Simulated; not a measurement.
# Mn2S4Cs4, PBE: a self-consistent calculation at fixed positions

Program: an electronic-structure code (development build), plane waves with its own PAW datasets. The cell matches entry 1539893 of the Crystallography Open Database, at 0.983 times its volume per atom.

## Input

Lengths are in Å, energies in eV and positions fractional. Keys for the starting density, mixing and convergence are left out.

```yaml
crystal:
  lattice:
    - [0.0, 0.0, 6.376882]
    - [7.545083, 0.0, 0.0]
    - [3.772541, 6.850625, -3.188441]
  atoms:
    - { symbol: Mn, position: [0.25, 0.0, 0.0] }
    - { symbol: Mn, position: [0.75, 0.0, 0.0] }
    - { symbol: S, position: [0.9047, 0.2732, 0.8094] }
    - { symbol: S, position: [0.0953, 0.7268, 0.1906] }
    - { symbol: S, position: [0.5953, 0.0826, 0.1906] }
    - { symbol: S, position: [0.4047, 0.9174, 0.8094] }
    - { symbol: Cs, position: [0.1504, 0.1924, 0.3008] }
    - { symbol: Cs, position: [0.8496, 0.8076, 0.6992] }
    - { symbol: Cs, position: [0.3496, 0.4932, 0.6992] }
    - { symbol: Cs, position: [0.6504, 0.5068, 0.3008] }
kpoints:
  mp_grid: { grid: [3, 3, 3], shift: [0.0, 0.0, 0.5] }
magnetization:
  spin_polarized: false
scf:
  occupations: { method: fermi_dirac }
  lower_state_search: "off"
hamiltonian:
  pseudopotentials: { kind: paw }
  xc: pbe
basis:
  ecutwfc: 420
```

## Result

- Free energy: -34094.6493 eV per cell, -3409.4649 eV per atom (its zero depends on the PAW datasets)
- Energy extrapolated to zero smearing: -34094.4238 eV per cell
- Valence electrons: 90
- k-points at the start of the run: 8
- Spin: not polarised

Electrons near each atom are the smooth valence density's integral over a sphere (radii in Å: Mn 1.40, S 1.32, Cs 1.40). The spheres may overlap, only waves up to 11 Å⁻¹ are summed, and the values aren't ionic charges.

| Atom | Electrons |
|---|---|
| Mn 1 | 14.24 |
| Mn 2 | 14.24 |
| S 3 | 5.27 |
| S 4 | 5.27 |
| S 5 | 5.27 |
| S 6 | 5.27 |
| Cs 7 | 6.70 |
| Cs 8 | 6.70 |
| Cs 9 | 6.70 |
| Cs 10 | 6.70 |

Long-wave Fourier components of the smooth valence density, as its integral over the cell times exp(-iG·r), in electrons:

| h k l | d, Å | Re | Im |
|---|---|---|---|
| 0 0 1 | 6.851 | 26.6 | 0.00 |
| 0 1 0 | 6.609 | 26.2 | 0.00 |
| 0 1 1 | 6.609 | 26.2 | 0.00 |
| 1 1 1 | 3.970 | -1.65 | 0.00 |
| 1 1 -1 | 3.970 | 1.65 | 0.00 |
| 1 -1 0 | 3.970 | 1.65 | 0.00 |
| 1 -1 -2 | 3.970 | -1.65 | 0.00 |
| 0 1 2 | 3.907 | 31.6 | 0.00 |
| 0 1 -1 | 3.907 | 31.6 | 0.00 |
| 0 2 1 | 3.772 | 7.26 | 0.00 |
| 0 0 2 | 3.425 | 0.35 | 0.00 |
| 0 2 0 | 3.305 | 20.6 | 0.00 |
| 0 2 2 | 3.305 | 20.6 | 0.00 |
| 2 0 -1 | 3.188 | 3.70 | 0.00 |

This state isn't known to be the ground state.
